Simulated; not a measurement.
# Rh2TbGe2, a composed functional: a self-consistent calculation at fixed positions

Program: an electronic-structure code (development build), plane waves with its own PAW datasets. The cell matches entry 1537995 of the Crystallography Open Database, at 1.014 times its volume per atom.

## Input

Lengths are in Å, energies in eV and positions fractional. Keys for the starting density, mixing and convergence are left out.

```yaml
crystal:
  lattice:
    - [-2.06636272, 2.06636272, 5.17344093]
    - [2.06636272, -2.06636272, 5.17344093]
    - [2.06636272, 2.06636272, -5.17344093]
  atoms:
    - { symbol: Rh, position: [0.75, 0.25, 0.5] }
    - { symbol: Rh, position: [0.25, 0.75, 0.5] }
    - { symbol: Tb, position: [0.0, 0.0, 0.0] }
    - { symbol: Ge, position: [0.38, 0.38, 0.0] }
    - { symbol: Ge, position: [0.62, 0.62, 0.0] }
kpoints:
  mp_grid: { grid: [5, 5, 6], shift: [0.0, 0.0, 0.0] }
magnetization:
  spin_polarized: false
scf:
  occupations: { method: fermi_dirac, width: 0.0207 }
  lower_state_search: "off"
hamiltonian:
  pseudopotentials: { kind: paw }
  xc: { exchange: rpw86, correlation: none }
basis:
  ecutwfc: 420
```

## Result

- Free energy: -31234.1945 eV per cell, -6246.8389 eV per atom (its zero depends on the PAW datasets)
- Energy extrapolated to zero smearing: -31234.1891 eV per cell
- Valence electrons: 81
- k-points at the start of the run: 48
- Spin: not polarised

Electrons near each atom are the smooth valence density's integral over a sphere (radii in Å: Rh 1.40, Tb 1.40, Ge 1.40). The spheres may overlap, only waves up to 11 Å⁻¹ are summed, and the values aren't ionic charges.

| Atom | Electrons |
|---|---|
| Rh 1 | 16.47 |
| Rh 2 | 16.47 |
| Tb 3 | 16.95 |
| Ge 4 | 13.45 |
| Ge 5 | 13.45 |

Long-wave Fourier components of the smooth valence density, as its integral over the cell times exp(-iG·r), in electrons:

| h k l | d, Å | Re | Im |
|---|---|---|---|
| 1 1 -1 | 5.173 | -11.8 | 0.00 |
| 0 1 0 | 3.838 | -2.32 | 0.00 |
| 0 1 -1 | 3.838 | -2.32 | 0.00 |
| 1 0 0 | 3.838 | -2.32 | 0.00 |
| 1 0 -1 | 3.838 | -2.32 | 0.00 |
| 0 0 1 | 2.922 | 9.47 | 0.00 |
| 1 -1 0 | 2.922 | 9.47 | 0.00 |
| 1 2 -2 | 2.648 | 21.9 | 0.00 |
| 1 2 -1 | 2.648 | 21.9 | 0.00 |
| 2 1 -2 | 2.648 | 21.9 | 0.00 |
| 2 1 -1 | 2.648 | 21.9 | 0.00 |
| 2 2 -2 | 2.587 | 11.1 | 0.00 |
| 0 2 -1 | 2.544 | 29.5 | 0.00 |
| 1 1 0 | 2.544 | 29.5 | 0.00 |

A later search on this cell and these settings reached a lower state, so the state above isn't the ground state.
